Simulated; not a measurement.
# PbVO3, HSE06: a self-consistent calculation at fixed positions

Program: an electronic-structure code (development build), plane waves with its own PAW datasets. The cell matches entry 4004042 of the Crystallography Open Database, at 1.040 times its volume per atom.

## Input

Lengths are in Å, energies in eV and positions fractional. Keys for the starting density, mixing and convergence are left out.

```yaml
crystal:
  lattice:
    - [3.85459383, 0.0, 0.0]
    - [0.0, 3.85459383, 0.0]
    - [0.0, 0.0, 4.73911434]
  atoms:
    - { symbol: Pb, position: [0.0, 0.0, 0.0] }
    - { symbol: V, position: [0.5, 0.5, 0.5668], spin: 2.0 }
    - { symbol: O, position: [0.5, 0.5, 0.2102] }
    - { symbol: O, position: [0.5, 0.0, 0.6889] }
    - { symbol: O, position: [0.0, 0.5, 0.6889] }
kpoints:
  mp_grid: { grid: [3, 3, 2], shift: [0, 0, 0] }
magnetization:
  spin_polarized: true
scf:
  occupations: { method: fermi_dirac, width: 0.0331 }
hamiltonian:
  pseudopotentials: { kind: paw }
  xc: hse06
basis:
  ecutwfc: 420
```

## Result

The hybrid ran on the mesh above. Its free energy and density were then corrected to a 5×5×4 mesh, by adding the change that a PBE run showed between the two meshes.

- Free energy: -16525.0187 eV per cell, -3305.0037 eV per atom (its zero depends on the PAW datasets)
- Valence electrons: 45
- k-points at the start of the run: 6
- Spin: collinear
- Total spin moment of the cell: about 1.0 μB

Electrons near each atom are the smooth valence density's integral over a sphere (radii in Å: Pb 1.40, V 1.40, O 0.95). The spheres may overlap, only waves up to 11 Å⁻¹ are summed, and the values aren't ionic charges. The spin moments are the program's own, from other spheres that don't overlap.

| Atom | Electrons | Spin moment, μB |
|---|---|---|
| Pb 1 | 11.85 | 0.00 |
| V 2 | 13.11 | 0.75 |
| O 3 | 5.70 | -0.09 |
| O 4 | 5.72 | 0.01 |
| O 5 | 5.72 | 0.01 |

Long-wave Fourier components of the smooth valence density, as its integral over the cell times exp(-iG·r), in electrons:

| h k l | d, Å | Re | Im |
|---|---|---|---|
| 0 0 1 | 4.739 | -1.84 | 9.00 |
| 0 1 0 | 3.855 | -5.24 | 0.00 |
| 1 0 0 | 3.855 | -5.24 | 0.00 |
| 0 1 1 | 2.990 | 13.8 | 1.03 |
| 0 1 -1 | 2.990 | 13.8 | -1.03 |
| 1 0 1 | 2.990 | 13.8 | 1.03 |
| 1 0 -1 | 2.990 | 13.8 | -1.03 |
| 1 1 0 | 2.726 | 10.0 | 0.00 |
| 1 -1 0 | 2.726 | 10.0 | 0.00 |
| 0 0 2 | 2.370 | 1.53 | -12.1 |
| 1 1 1 | 2.363 | 3.16 | -7.84 |
| 1 1 -1 | 2.363 | 3.16 | 7.84 |
| 1 -1 1 | 2.363 | 3.16 | -7.84 |
| 1 -1 -1 | 2.363 | 3.16 | 7.84 |

This state isn't known to be the ground state. A hybrid can settle in a wrong state on a partly filled d or f shell, so these values are doubtful.
